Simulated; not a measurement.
# Ca2Ir2O6, PBEsol: a self-consistent calculation at fixed positions

Program: an electronic-structure code (development build), plane waves with its own PAW datasets. The cell matches entry 2241059 of the Crystallography Open Database, at 0.976 times its volume per atom.

## Input

Lengths are in Å, energies in eV and positions fractional. Keys for the starting density, mixing and convergence are left out.

```yaml
crystal:
  lattice:
    - [1.56035022, 4.89388431, 0.0]
    - [1.56035022, -4.89388431, 0.0]
    - [0.0, 0.0, -7.24179832]
  atoms:
    - { symbol: Ca, position: [0.7502, 0.2498, 0.75] }
    - { symbol: Ca, position: [0.2498, 0.7502, 0.25] }
    - { symbol: Ir, position: [0.0, 0.0, 0.0] }
    - { symbol: Ir, position: [0.0, 0.0, 0.5] }
    - { symbol: O, position: [0.0756, 0.9244, 0.75] }
    - { symbol: O, position: [0.9244, 0.0756, 0.25] }
    - { symbol: O, position: [0.3724, 0.6276, 0.5505] }
    - { symbol: O, position: [0.6276, 0.3724, 0.0505] }
    - { symbol: O, position: [0.6276, 0.3724, 0.4495] }
    - { symbol: O, position: [0.3724, 0.6276, 0.9495] }
kpoints:
  mp_grid: { grid: [6, 6, 3], shift: [0.5, 0.5, 0.5] }
magnetization:
  spin_polarized: false
scf:
  occupations: { method: fermi_dirac }
  lower_state_search: "off"
hamiltonian:
  pseudopotentials: { kind: paw }
  xc: pbesol
basis:
  ecutwfc: 420
```

## Result

- Free energy: -30553.0531 eV per cell, -3055.3053 eV per atom (its zero depends on the PAW datasets)
- Energy extrapolated to zero smearing: -30552.9642 eV per cell
- Valence electrons: 90
- k-points at the start of the run: 24
- Spin: not polarised

Electrons near each atom are the smooth valence density's integral over a sphere (radii in Å: Ca 1.40, Ir 1.40, O 0.95). The spheres may overlap, only waves up to 11 Å⁻¹ are summed, and the values aren't ionic charges.

| Atom | Electrons |
|---|---|
| Ca 1 | 8.69 |
| Ca 2 | 8.69 |
| Ir 3 | 16.57 |
| Ir 4 | 16.57 |
| O 5 | 5.77 |
| O 6 | 5.77 |
| O 7 | 5.70 |
| O 8 | 5.70 |
| O 9 | 5.70 |
| O 10 | 5.70 |

Long-wave Fourier components of the smooth valence density, as its integral over the cell times exp(-iG·r), in electrons:

| h k l | d, Å | Re | Im |
|---|---|---|---|
| 1 -1 0 | 4.894 | 17.2 | 0.00 |
| 1 -1 1 | 4.055 | 1.86 | 0.00 |
| 1 -1 -1 | 4.055 | -1.86 | 0.00 |
| 0 0 2 | 3.621 | 15.8 | 0.00 |
| 0 1 0 | 2.973 | 15.0 | 0.00 |
| 1 0 0 | 2.973 | 15.0 | 0.00 |
| 1 -1 2 | 2.911 | 24.4 | 0.00 |
| 1 -1 -2 | 2.911 | 24.4 | 0.00 |
| 0 1 1 | 2.750 | 2.85 | 0.00 |
| 0 1 -1 | 2.750 | -2.85 | 0.00 |
| 1 0 1 | 2.750 | -2.85 | 0.00 |
| 1 0 -1 | 2.750 | 2.85 | 0.00 |
| 2 -2 0 | 2.447 | 7.12 | 0.00 |
| 2 -2 1 | 2.318 | 7.00 | 0.00 |

This state isn't known to be the ground state.
